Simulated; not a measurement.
# LaTl, a composed functional: a self-consistent calculation at fixed positions

Program: an electronic-structure code (development build), plane waves with its own PAW datasets. The cell is a known structure type with other elements put in, at an estimated volume. It was generated, and needn't be a real material.

## Input

Lengths are in Å, energies in eV and positions fractional. Keys for the starting density, mixing and convergence are left out.

```yaml
crystal:
  lattice:
    - [0.0, 3.194849, 3.194849]
    - [3.194849, 0.0, 3.194849]
    - [3.194849, 3.194849, 0.0]
  atoms:
    - { symbol: La, position: [0.0, 0.0, 0.0] }
    - { symbol: Tl, position: [0.5, 0.5, 0.5] }
kpoints:
  mp_grid: { grid: [3, 3, 3], shift: [0, 0, 0] }
magnetization:
  spin_polarized: false
scf:
  occupations: { method: fermi_dirac }
hamiltonian:
  pseudopotentials: { kind: paw }
  xc: { exchange: pbe, correlation: pbe, exx: { coeff: 0.389 } }
basis:
  ecutwfc: 420
```

## Result

The hybrid ran on the mesh above. Its free energy and density were then corrected to a 5×5×5 mesh, by adding the change that a PBE run showed between the two meshes.

- Free energy: -17700.6376 eV per cell, -8850.3188 eV per atom (its zero depends on the PAW datasets)
- Valence electrons: 24
- k-points at the start of the run: 4
- Spin: not polarised

Electrons near each atom are the smooth valence density's integral over a sphere (radii in Å: La 1.40, Tl 1.40). The spheres may overlap, only waves up to 11 Å⁻¹ are summed, and the values aren't ionic charges.

| Atom | Electrons |
|---|---|
| La 1 | 8.15 |
| Tl 2 | 11.47 |

Long-wave Fourier components of the smooth valence density, as its integral over the cell times exp(-iG·r), in electrons:

| h k l | d, Å | Re | Im |
|---|---|---|---|
| 0 0 1 | 3.689 | -3.09 | 0.00 |
| 0 1 0 | 3.689 | -3.09 | 0.00 |
| 1 0 0 | 3.689 | -3.09 | 0.00 |
| 1 1 1 | 3.689 | -3.09 | 0.00 |
| 0 1 1 | 3.195 | 11.6 | 0.00 |
| 1 0 1 | 3.195 | 11.6 | 0.00 |
| 1 1 0 | 3.195 | 11.6 | 0.00 |
| 0 1 -1 | 2.259 | 6.84 | 0.00 |
| 1 0 -1 | 2.259 | 6.84 | 0.00 |
| 1 1 2 | 2.259 | 6.84 | 0.00 |
| 1 -1 0 | 2.259 | 6.84 | 0.00 |
| 1 2 1 | 2.259 | 6.84 | 0.00 |
| 2 1 1 | 2.259 | 6.84 | 0.00 |
| 0 1 2 | 1.927 | -2.27 | 0.00 |

This state isn't known to be the ground state.
